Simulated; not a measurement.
# Sm6Ge10, PBE: a self-consistent calculation at fixed positions

Program: an electronic-structure code (development build), plane waves with its own PAW datasets. The cell matches entry 4332826 of the Crystallography Open Database, at 0.995 times its volume per atom.

## Input

Lengths are in Å, energies in eV and positions fractional. Keys for the starting density, mixing and convergence are left out.

```yaml
crystal:
  lattice:
    - [-5.818511, 0.0, 0.0]
    - [2.909255, 0.0, 6.926035]
    - [2.909255, 8.723623, 0.0]
  atoms:
    - { symbol: Sm, position: [0.99999, 0.99998, 0.0] }
    - { symbol: Sm, position: [0.24999, 0.49998, 0.5] }
    - { symbol: Sm, position: [0.58069, 0.51266, 0.16338] }
    - { symbol: Sm, position: [0.93197, 0.51266, 0.83662] }
    - { symbol: Sm, position: [0.34535, 0.01266, 0.66338] }
    - { symbol: Sm, position: [0.66731, 0.01266, 0.33662] }
    - { symbol: Ge, position: [0.44614, 0.89228, 0.0] }
    - { symbol: Ge, position: [0.69614, 0.39228, 0.5] }
    - { symbol: Ge, position: [0.93212, 0.31492, 0.13928] }
    - { symbol: Ge, position: [0.3828, 0.31492, 0.86072] }
    - { symbol: Ge, position: [0.77208, 0.81492, 0.63928] }
    - { symbol: Ge, position: [0.04284, 0.81492, 0.36072] }
    - { symbol: Ge, position: [0.18318, 0.67364, 0.1741] }
    - { symbol: Ge, position: [0.49046, 0.67364, 0.8259] }
    - { symbol: Ge, position: [0.91456, 0.17364, 0.6741] }
    - { symbol: Ge, position: [0.25908, 0.17364, 0.3259] }
kpoints:
  mp_grid: { grid: [4, 3, 2], shift: [0.0, 0.5, 0.5] }
magnetization:
  spin_polarized: false
scf:
  occupations: { method: fermi_dirac }
  lower_state_search: "off"
hamiltonian:
  pseudopotentials: { kind: paw }
  xc: pbe
basis:
  ecutwfc: 420
```

## Result

- Free energy: -92401.3091 eV per cell, -5775.0818 eV per atom (its zero depends on the PAW datasets)
- Energy extrapolated to zero smearing: -92398.9848 eV per cell
- Valence electrons: 236
- k-points at the start of the run: 12
- Spin: not polarised

Electrons near each atom are the smooth valence density's integral over a sphere (radii in Å: Sm 1.40, Ge 1.40). The spheres may overlap, only waves up to 11 Å⁻¹ are summed, and the values aren't ionic charges.

| Atom | Electrons |
|---|---|
| Sm 1 | 13.76 |
| Sm 2 | 13.76 |
| Sm 3 | 13.76 |
| Sm 4 | 13.76 |
| Sm 5 | 13.76 |
| Sm 6 | 13.76 |
| Ge 7 | 12.99 |
| Ge 8 | 12.99 |
| Ge 9 | 13.01 |
| Ge 10 | 13.01 |
| Ge 11 | 13.01 |
| Ge 12 | 13.01 |
| Ge 13 | 13.11 |
| Ge 14 | 13.11 |
| Ge 15 | 13.11 |
| Ge 16 | 13.11 |

Long-wave Fourier components of the smooth valence density, as its integral over the cell times exp(-iG·r), in electrons:

| h k l | d, Å | Re | Im |
|---|---|---|---|
| 0 1 1 | 5.424 | -4.56 | 8.55 |
| 0 1 -1 | 5.424 | -4.56 | 8.55 |
| 1 0 0 | 5.128 | 2.22 | -5.30 |
| 1 -1 -1 | 5.128 | 5.30 | -2.22 |
| 1 0 -1 | 5.128 | 5.30 | 2.21 |
| 1 -1 0 | 5.128 | 2.22 | 5.30 |
| 0 0 2 | 4.362 | -10.1 | 0.00 |
| 1 0 1 | 3.943 | -11.8 | -17.9 |
| 1 0 -2 | 3.943 | -17.9 | 11.8 |
| 1 -1 1 | 3.943 | -11.8 | 17.9 |
| 1 -1 -2 | 3.943 | -17.9 | -11.8 |
| 1 1 0 | 3.542 | 7.55 | -9.77 |
| 1 1 -1 | 3.542 | -9.77 | -7.54 |
| 1 -2 0 | 3.542 | 7.55 | 9.76 |

This state isn't known to be the ground state.
